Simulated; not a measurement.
# Ca2Sb4O12, r2SCAN: a self-consistent calculation at fixed positions

Program: an electronic-structure code (development build), plane waves with its own PAW datasets. The cell is strained, with displaced atoms. It was generated, and needn't be a real material.

## Input

Lengths are in Å, energies in eV and positions fractional. Keys for the starting density, mixing and convergence are left out.

```yaml
crystal:
  lattice:
    - [5.283153, 0.015901, -0.019459]
    - [-2.627806, 4.516525, 0.015883]
    - [-0.037296, 0.013618, 10.039555]
  atoms:
    - { symbol: Ca, position: [0.007071, 0.003814, 0.998527] }
    - { symbol: Ca, position: [0.996662, 0.003278, 0.497427] }
    - { symbol: Sb, position: [0.336091, 0.665579, 0.25326] }
    - { symbol: Sb, position: [0.33966, 0.663346, 0.745991] }
    - { symbol: Sb, position: [0.663867, 0.327606, 0.249722] }
    - { symbol: Sb, position: [0.670878, 0.343176, 0.747568] }
    - { symbol: O, position: [0.373915, 0.996213, 0.144589] }
    - { symbol: O, position: [0.37561, 0.992543, 0.64268] }
    - { symbol: O, position: [0.006109, 0.374551, 0.145066] }
    - { symbol: O, position: [0.001147, 0.376323, 0.646416] }
    - { symbol: O, position: [0.626412, 0.625877, 0.146187] }
    - { symbol: O, position: [0.638822, 0.633192, 0.647694] }
    - { symbol: O, position: [0.99588, 0.618863, 0.358102] }
    - { symbol: O, position: [0.993325, 0.621134, 0.852287] }
    - { symbol: O, position: [0.624195, 0.999344, 0.354438] }
    - { symbol: O, position: [0.618657, 0.995042, 0.856903] }
    - { symbol: O, position: [0.374239, 0.370923, 0.354536] }
    - { symbol: O, position: [0.382993, 0.379422, 0.852071] }
kpoints:
  mp_grid: { grid: [4, 4, 2], shift: [0.5, 0.5, 0.0] }
magnetization:
  spin_polarized: false
scf:
  occupations: { method: fermi_dirac }
  lower_state_search: "off"
hamiltonian:
  pseudopotentials: { kind: paw }
  xc: r2scan
basis:
  ecutwfc: 500
```

## Result

- Free energy: -36468.1148 eV per cell, -2026.0064 eV per atom (its zero depends on the PAW datasets)
- Energy extrapolated to zero smearing: -36468.1148 eV per cell
- Valence electrons: 152
- k-points at the start of the run: 16
- Spin: not polarised

Electrons near each atom are the smooth valence density's integral over a sphere (radii in Å: Ca 1.40, Sb 1.40, O 0.95). The spheres may overlap, only waves up to 11 Å⁻¹ are summed, and the values aren't ionic charges.

| Atom | Electrons |
|---|---|
| Ca 1 | 8.35 |
| Ca 2 | 8.37 |
| Sb 3 | 14.17 |
| Sb 4 | 14.22 |
| Sb 5 | 14.15 |
| Sb 6 | 14.27 |
| O 7 | 5.84 |
| O 8 | 5.83 |
| O 9 | 5.81 |
| O 10 | 5.86 |
| O 11 | 5.83 |
| O 12 | 5.90 |
| O 13 | 5.81 |
| O 14 | 5.84 |
| O 15 | 5.88 |
| O 16 | 5.81 |
| O 17 | 5.86 |
| O 18 | 5.87 |

Long-wave Fourier components of the smooth valence density, as the integral over the cell of the density times exp(-iG·r), in electrons:

| h k l | d, Å | Re | Im |
|---|---|---|---|
| 0 0 1 | 10.039 | -0.93 | 0.10 |
| 0 0 2 | 5.020 | -48.2 | -0.09 |
| 1 0 0 | 4.574 | -17.1 | 0.68 |
| 1 -1 0 | 4.550 | -15.9 | 0.42 |
| 0 1 0 | 4.524 | -17.2 | 0.28 |
| 1 0 -1 | 4.171 | 0.70 | -0.46 |
| 1 -1 -1 | 4.157 | 0.10 | -1.14 |
| 1 0 1 | 4.155 | -1.02 | 0.06 |
| 1 -1 1 | 4.132 | 1.02 | 0.17 |
| 0 1 1 | 4.129 | -0.81 | -1.64 |
| 0 1 -1 | 4.121 | 1.36 | 0.99 |
| 1 0 -2 | 3.390 | 33.7 | -0.59 |
| 1 -1 -2 | 3.384 | 31.5 | -0.83 |
| 1 0 2 | 3.373 | 33.3 | -0.76 |

This state isn't known to be the ground state.
